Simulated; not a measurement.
# Ti2O4Ni2, PBE +U: a self-consistent calculation at fixed positions

Program: an electronic-structure code (development build), plane waves with its own PAW datasets. The cell is a known structure type with other elements put in, at an estimated volume. It was generated, and needn't be a real material.

## Input

Lengths are in Å, energies in eV and positions fractional. Keys for the starting density, mixing and convergence are left out.

```yaml
crystal:
  lattice:
    - [3.02014067, 0.0, 0.0]
    - [-1.51006983, 2.61551904, 0.0]
    - [0.0, 0.0, 11.57686726]
  atoms:
    - { symbol: Ti, position: [0.3333, 0.6667, 0.25] }
    - { symbol: Ti, position: [0.6666, 0.3333, 0.75] }
    - { symbol: O, position: [0.3333, 0.6667, 0.0881] }
    - { symbol: O, position: [0.6666, 0.3333, 0.5881] }
    - { symbol: O, position: [0.3333, 0.6667, 0.4119] }
    - { symbol: O, position: [0.6667, 0.3334, 0.9119] }
    - { symbol: Ni, position: [0.0, 0.0, 0.0] }
    - { symbol: Ni, position: [0.0, 0.0, 0.5] }
kpoints:
  mp_grid: { grid: [7, 7, 2], shift: [0.0, 0.0, 0.5] }
magnetization:
  spin_polarized: true
scf:
  occupations: { method: fermi_dirac, width: 0.016 }
hamiltonian:
  pseudopotentials: { kind: paw }
  xc: pbe
  hubbard:
    projectors: all-electron-ortho-atomic
    sites:
      - { species: Ni, l: d, u_eff: 6.57 }
      - { species: Ti, l: d, u_eff: 5.3 }
basis:
  ecutwfc: 420
```

## Result

- Free energy: -18937.3575 eV per cell, -2367.1697 eV per atom (its zero depends on the PAW datasets)
- Energy extrapolated to zero smearing: -18937.3570 eV per cell
- Valence electrons: 84
- k-points at the start of the run: 49
- Spin: collinear
- Total spin moment of the cell: about 6.5 μB

Electrons near each atom are the smooth valence density's integral over a sphere (radii in Å: Ti 1.40, O 0.95, Ni 1.38). The spheres may overlap, only waves up to 11 Å⁻¹ are summed, and the values aren't ionic charges. The spin moments are the program's own, from other spheres that don't overlap.

| Atom | Electrons | Spin moment, μB |
|---|---|---|
| Ti 1 | 11.36 | 0.73 |
| Ti 2 | 11.36 | 0.73 |
| O 3 | 5.79 | 0.05 |
| O 4 | 5.79 | 0.05 |
| O 5 | 5.79 | 0.05 |
| O 6 | 5.79 | 0.05 |
| Ni 7 | 17.91 | 1.68 |
| Ni 8 | 17.91 | 1.68 |

Long-wave Fourier components of the smooth valence density, as its integral over the cell times exp(-iG·r), in electrons:

| h k l | d, Å | Re | Im |
|---|---|---|---|
| 0 0 2 | 5.788 | 22.7 | 0.00 |
| 0 0 4 | 2.894 | 29.7 | 0.00 |
| 0 1 0 | 2.615 | 10.5 | 0.00 |
| 1 0 0 | 2.615 | 10.5 | 0.00 |
| 1 -1 0 | 2.615 | 10.5 | 0.00 |
| 0 1 1 | 2.551 | 18.2 | 0.00 |
| 0 1 -1 | 2.551 | -18.2 | 0.00 |
| 1 0 1 | 2.551 | -18.3 | 0.00 |
| 1 0 -1 | 2.551 | 18.3 | 0.01 |
| 1 -1 1 | 2.551 | 18.2 | 0.01 |
| 1 -1 -1 | 2.551 | -18.2 | -0.01 |
| 0 1 2 | 2.384 | 26.3 | 0.00 |
| 0 1 -2 | 2.384 | 26.3 | 0.00 |
| 1 0 2 | 2.384 | 26.4 | 0.00 |

This state isn't known to be the ground state.
